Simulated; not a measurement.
# Au2LuSi2, PBE: a self-consistent calculation at fixed positions

Program: an electronic-structure code (development build), plane waves with its own PAW datasets. The cell is a known structure type with other elements put in, at an estimated volume. It was generated, and needn't be a real material.

## Input

Lengths are in Å, energies in eV and positions fractional. Keys for the starting density, mixing and convergence are left out.

```yaml
crystal:
  lattice:
    - [0.0, 4.19161, 0.0]
    - [4.19161, 0.0, 0.0]
    - [2.095805, 2.095805, -5.165534]
  atoms:
    - { symbol: Au, position: [0.75, 0.25, 0.5] }
    - { symbol: Au, position: [0.25, 0.75, 0.5] }
    - { symbol: Lu, position: [0.0, 0.0, 0.0] }
    - { symbol: Si, position: [0.377, 0.377, 0.246] }
    - { symbol: Si, position: [0.623, 0.623, 0.754] }
kpoints:
  mp_grid: { grid: [5, 5, 4], shift: [0.5, 0.5, 0.5] }
magnetization:
  spin_polarized: false
scf:
  occupations: { method: fermi_dirac }
  lower_state_search: "off"
hamiltonian:
  pseudopotentials: { kind: paw }
  xc: pbe
basis:
  ecutwfc: 420
```

## Result

- Free energy: -42304.5831 eV per cell, -8460.9166 eV per atom (its zero depends on the PAW datasets)
- Energy extrapolated to zero smearing: -42304.5594 eV per cell
- Valence electrons: 71
- k-points at the start of the run: 30
- Spin: not polarised

Electrons near each atom are the smooth valence density's integral over a sphere (radii in Å: Au 1.40, Lu 1.40, Si 1.40). The spheres may overlap, only waves up to 11 Å⁻¹ are summed, and the values aren't ionic charges.

| Atom | Electrons |
|---|---|
| Au 1 | 18.16 |
| Au 2 | 18.16 |
| Lu 3 | 22.73 |
| Si 4 | 3.67 |
| Si 5 | 3.67 |

Long-wave Fourier components of the smooth valence density, as its integral over the cell times exp(-iG·r), in electrons:

| h k l | d, Å | Re | Im |
|---|---|---|---|
| 0 0 1 | 5.165 | -10.2 | 0.00 |
| 0 1 0 | 3.884 | 16.7 | 0.00 |
| 0 1 1 | 3.884 | 16.8 | 0.00 |
| 1 0 0 | 3.884 | 16.7 | 0.00 |
| 1 0 1 | 3.884 | 16.8 | 0.00 |
| 1 1 1 | 2.964 | -4.16 | 0.00 |
| 1 -1 0 | 2.964 | -4.16 | 0.00 |
| 0 1 2 | 2.661 | 16.8 | 0.00 |
| 0 1 -1 | 2.661 | 16.8 | 0.00 |
| 1 0 2 | 2.661 | 16.8 | 0.00 |
| 1 0 -1 | 2.661 | 16.8 | 0.00 |
| 0 0 2 | 2.583 | 34.4 | 0.00 |
| 1 1 0 | 2.571 | 35.5 | 0.00 |
| 1 1 2 | 2.571 | 35.5 | 0.00 |

This state isn't known to be the ground state.
